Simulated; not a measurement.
# HgO2K2, a composed functional: a self-consistent calculation at fixed positions

Program: an electronic-structure code (development build), plane waves with its own PAW datasets. The cell is strained, with displaced atoms. It was generated, and needn't be a real material.

## Input

Lengths are in Å, energies in eV and positions fractional. Keys for the starting density, mixing and convergence are left out.

```yaml
crystal:
  lattice:
    - [0.134569, 4.025276, -0.022023]
    - [3.937499, 0.134569, 0.056105]
    - [1.936033, 2.119176, -6.965808]
  atoms:
    - { symbol: Hg, position: [0.972367, 0.989478, 0.028112] }
    - { symbol: O, position: [0.185989, 0.16539, 0.721616] }
    - { symbol: O, position: [0.867509, 0.822626, 0.275621] }
    - { symbol: K, position: [0.383893, 0.402426, 0.313726] }
    - { symbol: K, position: [0.717502, 0.706892, 0.645899] }
kpoints:
  mp_grid: { grid: [5, 5, 3], shift: [0.5, 0.5, 0.0] }
magnetization:
  spin_polarized: false
scf:
  occupations: { method: fermi_dirac, width: 0.1081 }
  lower_state_search: "off"
hamiltonian:
  pseudopotentials: { kind: paw }
  xc:
    exchange: { pbe: { weight: 1.0, kappa: 0.667, mu: 0.1417 } }
    correlation: pbe
basis:
  ecutwfc: 420
```

## Result

- Free energy: -17835.6159 eV per cell, -3567.1232 eV per atom (its zero depends on the PAW datasets)
- Energy extrapolated to zero smearing: -17835.6158 eV per cell
- Valence electrons: 50
- k-points at the start of the run: 38
- Spin: not polarised

Electrons near each atom are the smooth valence density's integral over a sphere (radii in Å: Hg 1.40, O 0.95, K 1.40). The spheres may overlap, only waves up to 11 Å⁻¹ are summed, and the values aren't ionic charges.

| Atom | Electrons |
|---|---|
| Hg 1 | 19.17 |
| O 2 | 5.48 |
| O 3 | 5.79 |
| K 4 | 7.89 |
| K 5 | 7.87 |

Long-wave Fourier components of the smooth valence density, as the integral over the cell of the density times exp(-iG·r), in electrons:

| h k l | d, Å | Re | Im |
|---|---|---|---|
| 0 0 1 | 6.980 | 7.96 | -4.04 |
| 1 0 1 | 3.874 | 16.4 | -0.09 |
| 1 0 0 | 3.849 | 14.2 | 3.53 |
| 0 1 0 | 3.812 | 12.9 | 3.49 |
| 0 1 1 | 3.754 | 17.6 | -0.16 |
| 0 0 2 | 3.490 | -1.97 | -6.39 |
| 1 0 2 | 3.060 | 15.6 | -1.81 |
| 0 1 -1 | 3.046 | 12.7 | -1.89 |
| 1 0 -1 | 3.023 | 12.7 | 1.37 |
| 0 1 2 | 2.960 | 15.1 | -4.73 |
| 1 1 1 | 2.910 | 28.7 | -5.20 |
| 1 -1 0 | 2.719 | 28.5 | -0.24 |
| 1 1 0 | 2.698 | 3.88 | 5.63 |
| 1 1 2 | 2.674 | 7.57 | 0.60 |

This state isn't known to be the ground state.
